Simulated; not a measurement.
# NaScTe2, PBE: a self-consistent calculation at fixed positions

Program: an electronic-structure code (development build), plane waves with its own PAW datasets. The cell is strained, with displaced atoms. It was generated, and needn't be a real material.

## Input

Lengths are in Å, energies in eV and positions fractional. Keys for the starting density, mixing and convergence are left out.

```yaml
crystal:
  lattice:
    - [4.209792, 0.002255, 0.003597]
    - [-2.102944, 3.646111, -0.001166]
    - [-2.097845, 1.215919, 7.484727]
  atoms:
    - { symbol: Na, position: [0.004336, 0.007518, 0.998606] }
    - { symbol: Sc, position: [0.495529, 0.504443, 0.49262] }
    - { symbol: Te, position: [0.240706, 0.764597, 0.717359] }
    - { symbol: Te, position: [0.767543, 0.237727, 0.283778] }
kpoints:
  mp_grid: { grid: [5, 5, 3], shift: [0.0, 0.0, 0.0] }
magnetization:
  spin_polarized: false
scf:
  occupations: { method: methfessel_paxton, width: 0.0411 }
  lower_state_search: "off"
hamiltonian:
  pseudopotentials: { kind: paw }
  xc: pbe
basis:
  ecutwfc: 420
```

## Result

- Free energy: -17586.8688 eV per cell, -4396.7172 eV per atom (its zero depends on the PAW datasets)
- Energy extrapolated to zero smearing: -17586.8688 eV per cell
- Valence electrons: 52
- k-points at the start of the run: 38
- Spin: not polarised

Electrons near each atom are the smooth valence density's integral over a sphere (radii in Å: Na 1.40, Sc 1.40, Te 1.40). The spheres may overlap, only waves up to 11 Å⁻¹ are summed, and the values aren't ionic charges.

| Atom | Electrons |
|---|---|
| Na 1 | 8.22 |
| Sc 2 | 9.44 |
| Te 3 | 14.22 |
| Te 4 | 14.26 |

Long-wave Fourier components of the smooth valence density, as its integral over the cell times exp(-iG·r), in electrons:

| h k l | d, Å | Re | Im |
|---|---|---|---|
| 0 0 1 | 7.486 | -7.44 | -0.34 |
| 0 0 2 | 3.743 | -5.96 | 0.95 |
| 1 0 0 | 3.602 | 1.74 | -0.44 |
| 0 1 0 | 3.600 | 1.74 | -0.15 |
| 1 -1 -1 | 3.597 | 0.78 | -0.01 |
| 0 1 1 | 3.469 | -7.07 | 0.09 |
| 1 -1 0 | 3.468 | -6.93 | 0.93 |
| 1 0 -1 | 3.468 | -7.06 | 0.09 |
| 1 0 1 | 3.061 | 31.3 | -0.19 |
| 0 1 -1 | 3.058 | 31.3 | -0.91 |
| 1 -1 -2 | 3.055 | 31.6 | -0.43 |
| 1 -1 1 | 2.832 | 7.14 | -0.57 |
| 0 1 2 | 2.832 | 6.38 | -0.66 |
| 1 0 -2 | 2.829 | 6.37 | -0.03 |

This state isn't known to be the ground state.
